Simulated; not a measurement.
# Si2Cd2P4, PBE: a self-consistent calculation at fixed positions

Program: an electronic-structure code (development build), plane waves with its own PAW datasets. The cell is a known structure type with other elements put in, then strained and with its atoms displaced. It was generated, and needn't be a real material.

## Input

Lengths are in Å, energies in eV and positions fractional. Keys for the starting density, mixing and convergence are left out.

```yaml
crystal:
  lattice:
    - [0.015245, 5.892178, 0.080752]
    - [5.798787, 0.015245, -0.004818]
    - [2.911535, 2.877963, -5.351875]
  atoms:
    - { symbol: Si, position: [0.501962, 0.501903, 0.000924] }
    - { symbol: Si, position: [0.248114, 0.746269, 0.504733] }
    - { symbol: Cd, position: [0.998305, 0.005903, 0.004942] }
    - { symbol: Cd, position: [0.746118, 0.249388, 0.499351] }
    - { symbol: P, position: [0.36357, 0.401741, 0.75828] }
    - { symbol: P, position: [0.591665, 0.131497, 0.251071] }
    - { symbol: P, position: [0.879438, 0.835941, 0.742062] }
    - { symbol: P, position: [0.1566, 0.620051, 0.249031] }
kpoints:
  mp_grid: { grid: [4, 4, 4], shift: [0.0, 0.0, 0.0] }
magnetization:
  spin_polarized: false
scf:
  occupations: { method: methfessel_paxton, width: 0.2479 }
  lower_state_search: "off"
hamiltonian:
  pseudopotentials: { kind: paw }
  xc: pbe
basis:
  ecutwfc: 420
```

## Result

- Free energy: -20804.6911 eV per cell, -2600.5864 eV per atom (its zero depends on the PAW datasets)
- Energy extrapolated to zero smearing: -20804.6912 eV per cell
- Valence electrons: 68
- k-points at the start of the run: 36
- Spin: not polarised

Electrons near each atom are the smooth valence density's integral over a sphere (radii in Å: Si 1.40, Cd 1.40, P 1.39). The spheres may overlap, only waves up to 11 Å⁻¹ are summed, and the values aren't ionic charges.

| Atom | Electrons |
|---|---|
| Si 1 | 3.39 |
| Si 2 | 3.37 |
| Cd 3 | 18.80 |
| Cd 4 | 18.81 |
| P 5 | 4.59 |
| P 6 | 4.59 |
| P 7 | 4.57 |
| P 8 | 4.55 |

Long-wave Fourier components of the smooth valence density, as its integral over the cell times exp(-iG·r), in electrons:

| h k l | d, Å | Re | Im |
|---|---|---|---|
| 0 0 1 | 5.388 | 0.00 | -0.55 |
| 1 0 0 | 5.230 | 13.6 | 13.6 |
| 0 1 1 | 5.110 | 13.0 | 12.4 |
| 1 0 1 | 5.109 | 14.2 | -14.0 |
| 0 1 0 | 5.103 | 13.4 | -14.4 |
| 1 1 1 | 4.143 | 0.04 | -1.84 |
| 1 -1 0 | 4.122 | -0.03 | 0.30 |
| 1 1 0 | 3.314 | 30.9 | 8.72 |
| 1 -1 -1 | 3.307 | 31.0 | -7.02 |
| 1 1 2 | 3.256 | 31.0 | -9.08 |
| 1 -1 1 | 3.241 | 30.7 | 8.73 |
| 1 0 -1 | 3.105 | 13.2 | -13.0 |
| 0 1 2 | 3.056 | 13.7 | -14.6 |
| 0 1 -1 | 3.051 | 13.2 | 12.9 |

This state isn't known to be the ground state.
